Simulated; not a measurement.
# Rh4Se8, r2SCAN: a self-consistent calculation at fixed positions

Program: an electronic-structure code (development build), plane waves with its own PAW datasets. The cell is a slab in vacuum. It was generated, and needn't be a real material.

## Input

Lengths are in Å, energies in eV and positions fractional. Keys for the starting density, mixing and convergence are left out.

```yaml
crystal:
  lattice:
    - [5.953885, 0.0, 0.0]
    - [0.323317, 5.764727, 0.0]
    - [0.0, 0.0, 22.25945257]
  atoms:
    - { symbol: Rh, position: [0.980123, 0.998565, 0.38186025] }
    - { symbol: Rh, position: [0.476246, 0.020974, 0.51848578] }
    - { symbol: Rh, position: [0.493188, 0.506355, 0.38604371] }
    - { symbol: Rh, position: [0.977359, 0.516584, 0.51539646] }
    - { symbol: Se, position: [0.347929, 0.383195, 0.49114257] }
    - { symbol: Se, position: [0.077528, 0.630568, 0.61802743] }
    - { symbol: Se, position: [0.851849, 0.13818, 0.5494783] }
    - { symbol: Se, position: [0.601499, 0.876988, 0.41403904] }
    - { symbol: Se, position: [0.577616, 0.647705, 0.55171023] }
    - { symbol: Se, position: [0.865947, 0.372334, 0.41622976] }
    - { symbol: Se, position: [0.089534, 0.906608, 0.48626335] }
    - { symbol: Se, position: [0.343516, 0.138366, 0.61813976] }
kpoints:
  mp_grid: { grid: [3, 3, 1], shift: [0.5, 0.0, 0.0] }
magnetization:
  spin_polarized: false
scf:
  occupations: { method: fermi_dirac }
  lower_state_search: "off"
hamiltonian:
  pseudopotentials: { kind: paw }
  xc: r2scan
efield:
  axis: 3
  dipole_correction: true
basis:
  ecutwfc: 500
```

## Result

- Free energy: -69484.1397 eV per cell, -5790.3450 eV per atom (its zero depends on the PAW datasets)
- Energy extrapolated to zero smearing: -69483.9829 eV per cell
- Valence electrons: 196
- k-points at the start of the run: 5
- Spin: not polarised

Electrons near each atom are the smooth valence density's integral over a sphere (radii in Å: Rh 1.40, Se 1.40). The spheres may overlap, only waves up to 11 Å⁻¹ are summed, and the values aren't ionic charges.

| Atom | Electrons |
|---|---|
| Rh 1 | 16.16 |
| Rh 2 | 16.70 |
| Rh 3 | 16.15 |
| Rh 4 | 16.56 |
| Se 5 | 15.33 |
| Se 6 | 14.75 |
| Se 7 | 15.10 |
| Se 8 | 15.10 |
| Se 9 | 15.10 |
| Se 10 | 15.19 |
| Se 11 | 15.20 |
| Se 12 | 14.78 |

Long-wave Fourier components of the smooth valence density, as its integral over the cell times exp(-iG·r), in electrons:

| h k l | d, Å | Re | Im |
|---|---|---|---|
| 0 0 1 | 22.259 | -171 | -5.81 |
| 0 0 2 | 11.130 | 109 | 7.85 |
| 0 0 3 | 7.420 | -38.6 | -4.00 |
| 1 0 0 | 5.944 | 2.32 | 0.68 |
| 0 1 0 | 5.765 | 1.62 | -1.54 |
| 1 0 1 | 5.743 | 14.7 | 0.13 |
| 1 0 -1 | 5.743 | -17.6 | -3.47 |
| 0 1 1 | 5.581 | -0.67 | 0.72 |
| 0 1 -1 | 5.581 | -1.99 | 2.65 |
| 0 0 4 | 5.565 | -9.61 | -5.37 |
| 1 0 2 | 5.244 | -23.0 | 0.96 |
| 1 0 -2 | 5.244 | 22.4 | 5.25 |
| 0 1 2 | 5.119 | -0.18 | -0.95 |
| 0 1 -2 | 5.119 | 1.60 | -3.16 |

This state isn't known to be the ground state.
